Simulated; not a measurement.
# Si2Ru2Er, PBE: a self-consistent calculation at fixed positions

Program: an electronic-structure code (development build), plane waves with its own PAW datasets. The cell is strained, with displaced atoms. It was generated, and needn't be a real material.

## Input

Lengths are in Å, energies in eV and positions fractional. Keys for the starting density, mixing and convergence are left out.

```yaml
crystal:
  lattice:
    - [0.050192, 4.106973, -0.015345]
    - [3.957818, 0.050192, -0.046581]
    - [2.060773, 2.097284, -4.831011]
  atoms:
    - { symbol: Si, position: [0.371103, 0.30974, 0.275872] }
    - { symbol: Si, position: [0.602048, 0.597656, 0.837952] }
    - { symbol: Ru, position: [0.783948, 0.281944, 0.464198] }
    - { symbol: Ru, position: [0.303531, 0.695232, 0.440721] }
    - { symbol: Er, position: [0.991515, 0.024779, 0.98345] }
kpoints:
  mp_grid: { grid: [5, 5, 4], shift: [0.5, 0.5, 0.5] }
magnetization:
  spin_polarized: false
scf:
  occupations: { method: fermi_dirac }
  lower_state_search: "off"
hamiltonian:
  pseudopotentials: { kind: paw }
  xc: pbe
basis:
  ecutwfc: 420
```

## Result

- Free energy: -25115.4812 eV per cell, -5023.0962 eV per atom (its zero depends on the PAW datasets)
- Energy extrapolated to zero smearing: -25115.1875 eV per cell
- Valence electrons: 62
- k-points at the start of the run: 50
- Spin: not polarised

Electrons near each atom are the smooth valence density's integral over a sphere (radii in Å: Si 1.40, Ru 1.40, Er 1.40). The spheres may overlap, only waves up to 11 Å⁻¹ are summed, and the values aren't ionic charges.

| Atom | Electrons |
|---|---|
| Si 1 | 5.22 |
| Si 2 | 3.63 |
| Ru 3 | 15.52 |
| Ru 4 | 15.70 |
| Er 5 | 20.14 |

Long-wave Fourier components of the smooth valence density, as its integral over the cell times exp(-iG·r), in electrons:

| h k l | d, Å | Re | Im |
|---|---|---|---|
| 0 0 1 | 4.799 | -5.76 | -6.16 |
| 1 0 1 | 3.785 | 13.3 | 3.45 |
| 1 0 0 | 3.765 | 12.4 | 1.02 |
| 0 1 1 | 3.688 | 20.4 | 2.17 |
| 0 1 0 | 3.628 | 7.98 | -3.62 |
| 1 1 1 | 2.885 | -1.74 | -1.67 |
| 1 -1 0 | 2.814 | -0.81 | 8.42 |
| 1 0 2 | 2.533 | 14.2 | 3.50 |
| 0 1 2 | 2.517 | 7.89 | -3.53 |
| 1 0 -1 | 2.515 | 15.1 | -1.61 |
| 1 1 2 | 2.497 | 26.8 | 6.86 |
| 0 1 -1 | 2.460 | 15.6 | -3.60 |
| 1 1 0 | 2.449 | 27.3 | -4.28 |
| 1 -1 -1 | 2.440 | 24.0 | -7.14 |

This state isn't known to be the ground state.
